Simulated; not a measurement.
# Sc3OsC4, PBE: a self-consistent calculation at fixed positions

Program: an electronic-structure code (development build), plane waves with its own PAW datasets. The cell is disordered. It was generated, and needn't be a real material.

## Input

Lengths are in Å, energies in eV and positions fractional. Keys for the starting density, mixing and convergence are left out.

```yaml
crystal:
  lattice:
    - [4.103453, 0.639889, 0.229837]
    - [-0.158978, 5.530874, -0.075525]
    - [-0.16345, 0.602799, 4.030154]
  atoms:
    - { symbol: Sc, position: [0.058642, 0.353755, 0.762089] }
    - { symbol: Sc, position: [0.657142, 0.733022, 0.172669] }
    - { symbol: Sc, position: [0.614458, 0.066451, 0.615966] }
    - { symbol: Os, position: [0.164459, 0.797883, 0.579827] }
    - { symbol: C, position: [0.569434, 0.327249, 0.987196] }
    - { symbol: C, position: [0.229322, 0.247182, 0.272175] }
    - { symbol: C, position: [0.547326, 0.467802, 0.600434] }
    - { symbol: C, position: [0.835244, 0.342182, 0.276695] }
kpoints:
  mp_grid: { grid: [4, 4, 5], shift: [0.5, 0.0, 0.5] }
magnetization:
  spin_polarized: false
scf:
  occupations: { method: fermi_dirac }
  lower_state_search: "off"
hamiltonian:
  pseudopotentials: { kind: paw }
  xc: pbe
basis:
  ecutwfc: 420
```

## Result

- Free energy: -18787.7538 eV per cell, -2348.4692 eV per atom (its zero depends on the PAW datasets)
- Energy extrapolated to zero smearing: -18787.6844 eV per cell
- Valence electrons: 65
- k-points at the start of the run: 40
- Spin: not polarised

Electrons near each atom are the smooth valence density's integral over a sphere (radii in Å: Sc 1.40, Os 1.40, C 1.06). The spheres may overlap, only waves up to 11 Å⁻¹ are summed, and the values aren't ionic charges.

| Atom | Electrons |
|---|---|
| Sc 1 | 10.55 |
| Sc 2 | 9.98 |
| Sc 3 | 10.52 |
| Os 4 | 15.03 |
| C 5 | 4.01 |
| C 6 | 3.79 |
| C 7 | 3.94 |
| C 8 | 4.09 |

Long-wave Fourier components of the smooth valence density, as its integral over the cell times exp(-iG·r), in electrons:

| h k l | d, Å | Re | Im |
|---|---|---|---|
| 0 1 0 | 5.443 | -0.87 | 1.03 |
| 1 0 0 | 4.126 | -0.45 | 0.56 |
| 0 0 1 | 4.040 | -12.3 | 7.99 |
| 1 1 0 | 3.498 | -1.16 | -0.76 |
| 0 1 1 | 3.470 | -2.34 | -2.90 |
| 1 -1 0 | 3.112 | -6.45 | 0.75 |
| 0 1 -1 | 3.057 | -11.0 | -5.97 |
| 1 0 1 | 2.918 | 5.01 | 11.2 |
| 1 0 -1 | 2.856 | -8.75 | 1.10 |
| 1 1 1 | 2.790 | -14.7 | -2.28 |
| 0 2 0 | 2.721 | -12.3 | 8.89 |
| 1 -1 -1 | 2.539 | 9.85 | 14.8 |
| 1 1 -1 | 2.519 | -0.31 | -8.67 |
| 1 2 0 | 2.409 | 1.35 | 13.7 |

This state isn't known to be the ground state.
